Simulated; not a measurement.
# Zn4Te5, PBE: a self-consistent calculation at fixed positions

Program: an electronic-structure code (development build), plane waves with its own PAW datasets. The system is an isolated atom, molecule or cluster in a periodic box.

## Input

Lengths are in Å, energies in eV and positions fractional. Keys for the starting density, mixing and convergence are left out.

```yaml
crystal:
  lattice:
    - [12.056013, 0.0, 0.0]
    - [0.0, 13.387885, 0.0]
    - [0.0, 0.0, 12.662173]
  atoms:
    - { symbol: Zn, position: [0.611418442, 0.455582972, 0.486584163] }
    - { symbol: Te, position: [0.371466481, 0.367521546, 0.50602272] }
    - { symbol: Te, position: [0.707868273, 0.263069476, 0.595794605] }
    - { symbol: Te, position: [0.523529647, 0.636307245, 0.377360386] }
    - { symbol: Te, position: [0.63827833, 0.349063215, 0.278146858] }
    - { symbol: Zn, position: [0.501398528, 0.736930524, 0.596145469] }
    - { symbol: Zn, position: [0.348412461, 0.472894362, 0.721853142] }
    - { symbol: Te, position: [0.581456877, 0.561774083, 0.703228471] }
    - { symbol: Zn, position: [0.292131727, 0.56053251, 0.393138516] }
kpoints:
  mp_grid: { grid: [1, 1, 1], shift: [0.0, 0.0, 0.0] }
magnetization:
  spin_polarized: false
scf:
  occupations: { method: gaussian, width: 0.0109 }
  lower_state_search: "off"
hamiltonian:
  pseudopotentials: { kind: paw }
  xc: pbe
basis:
  ecutwfc: 420
```

## Result

- Free energy: -48167.6143 eV per cell, -5351.9571 eV per atom (its zero depends on the PAW datasets)
- Energy extrapolated to zero smearing: -48167.6125 eV per cell
- Valence electrons: 128
- k-points at the start of the run: 1
- Spin: not polarised

Electrons near each atom are the smooth valence density's integral over a sphere (radii in Å: Zn 1.40, Te 1.40). The spheres may overlap, only waves up to 11 Å⁻¹ are summed, and the values aren't ionic charges.

| Atom | Electrons |
|---|---|
| Zn 1 | 10.77 |
| Te 2 | 13.88 |
| Te 3 | 13.84 |
| Te 4 | 13.92 |
| Te 5 | 13.84 |
| Zn 6 | 10.77 |
| Zn 7 | 10.75 |
| Te 8 | 13.93 |
| Zn 9 | 10.76 |

Long-wave Fourier components of the smooth valence density, as its integral over the cell times exp(-iG·r), in electrons:

| h k l | d, Å | Re | Im |
|---|---|---|---|
| 0 1 0 | 13.388 | -79.8 | -11.4 |
| 0 0 1 | 12.662 | -78.8 | 7.86 |
| 1 0 0 | 12.056 | -83.6 | 12.5 |
| 0 1 1 | 9.199 | 42.8 | 3.77 |
| 0 1 -1 | 9.199 | 48.4 | 9.86 |
| 1 1 0 | 8.959 | 68.7 | -2.33 |
| 1 -1 0 | 8.959 | 37.6 | 8.96 |
| 1 0 1 | 8.731 | 51.7 | -9.45 |
| 1 0 -1 | 8.731 | 50.1 | 1.58 |
| 1 1 1 | 7.313 | -35.2 | -2.61 |
| 1 1 -1 | 7.313 | -41.2 | 2.84 |
| 1 -1 1 | 7.313 | -32.6 | 1.78 |
| 1 -1 -1 | 7.313 | -11.6 | -20.3 |
| 0 2 0 | 6.694 | 4.97 | 5.86 |

This state isn't known to be the ground state.
